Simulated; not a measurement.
# Ge2Nd2Os2, r2SCAN: a self-consistent calculation at fixed positions

Program: an electronic-structure code (development build), plane waves with its own PAW datasets. The cell is disordered. It was generated, and needn't be a real material.

## Input

Lengths are in Å, energies in eV and positions fractional. Keys for the starting density, mixing and convergence are left out.

```yaml
crystal:
  lattice:
    - [5.390486, -0.354729, 0.328675]
    - [0.078575, 5.05045, -0.280774]
    - [0.742649, -0.677641, 5.186765]
  atoms:
    - { symbol: Ge, position: [0.705258, 0.462546, 0.240783] }
    - { symbol: Ge, position: [0.771877, 0.71397, 0.786641] }
    - { symbol: Nd, position: [0.165879, 0.400554, 0.407862] }
    - { symbol: Nd, position: [0.511579, 0.199839, 0.792913] }
    - { symbol: Os, position: [0.215333, 0.717329, 0.963728] }
    - { symbol: Os, position: [0.791826, 0.964053, 0.247735] }
kpoints:
  mp_grid: { grid: [4, 4, 4], shift: [0.5, 0.5, 0.0] }
magnetization:
  spin_polarized: false
scf:
  occupations: { method: fermi_dirac }
  lower_state_search: standard
hamiltonian:
  pseudopotentials: { kind: paw }
  xc: r2scan
basis:
  ecutwfc: 500
```

## Result

- Free energy: -46084.2326 eV per cell, -7680.7054 eV per atom (its zero depends on the PAW datasets)
- Energy extrapolated to zero smearing: -46083.8846 eV per cell
- Valence electrons: 88
- k-points at the start of the run: 32
- Spin: not polarised

Electrons near each atom are the smooth valence density's integral over a sphere (radii in Å: Ge 1.40, Nd 1.40, Os 1.40). The spheres may overlap, only waves up to 11 Å⁻¹ are summed, and the values aren't ionic charges.

| Atom | Electrons |
|---|---|
| Ge 1 | 13.14 |
| Ge 2 | 13.05 |
| Nd 3 | 11.59 |
| Nd 4 | 11.65 |
| Os 5 | 14.66 |
| Os 6 | 14.80 |

Long-wave Fourier components of the smooth valence density, as its integral over the cell times exp(-iG·r), in electrons:

| h k l | d, Å | Re | Im |
|---|---|---|---|
| 1 0 0 | 5.293 | -0.65 | 15.3 |
| 0 0 1 | 5.090 | 10.5 | -6.07 |
| 0 1 0 | 4.975 | -9.55 | 8.76 |
| 1 0 1 | 4.106 | 5.42 | -10.3 |
| 0 1 -1 | 3.913 | 11.2 | 12.1 |
| 1 -1 0 | 3.655 | 2.33 | -4.35 |
| 1 1 0 | 3.596 | -4.22 | 16.0 |
| 1 -1 1 | 3.435 | 4.25 | -11.0 |
| 1 0 -1 | 3.346 | -10.7 | 5.94 |
| 0 1 1 | 3.285 | -5.19 | 16.1 |
| 1 1 1 | 2.954 | 6.48 | -8.26 |
| 1 1 -1 | 2.920 | 14.4 | 13.3 |
| 1 -1 -1 | 2.652 | -15.7 | -7.04 |
| 2 0 0 | 2.647 | -27.2 | -7.34 |

This state isn't known to be the ground state.
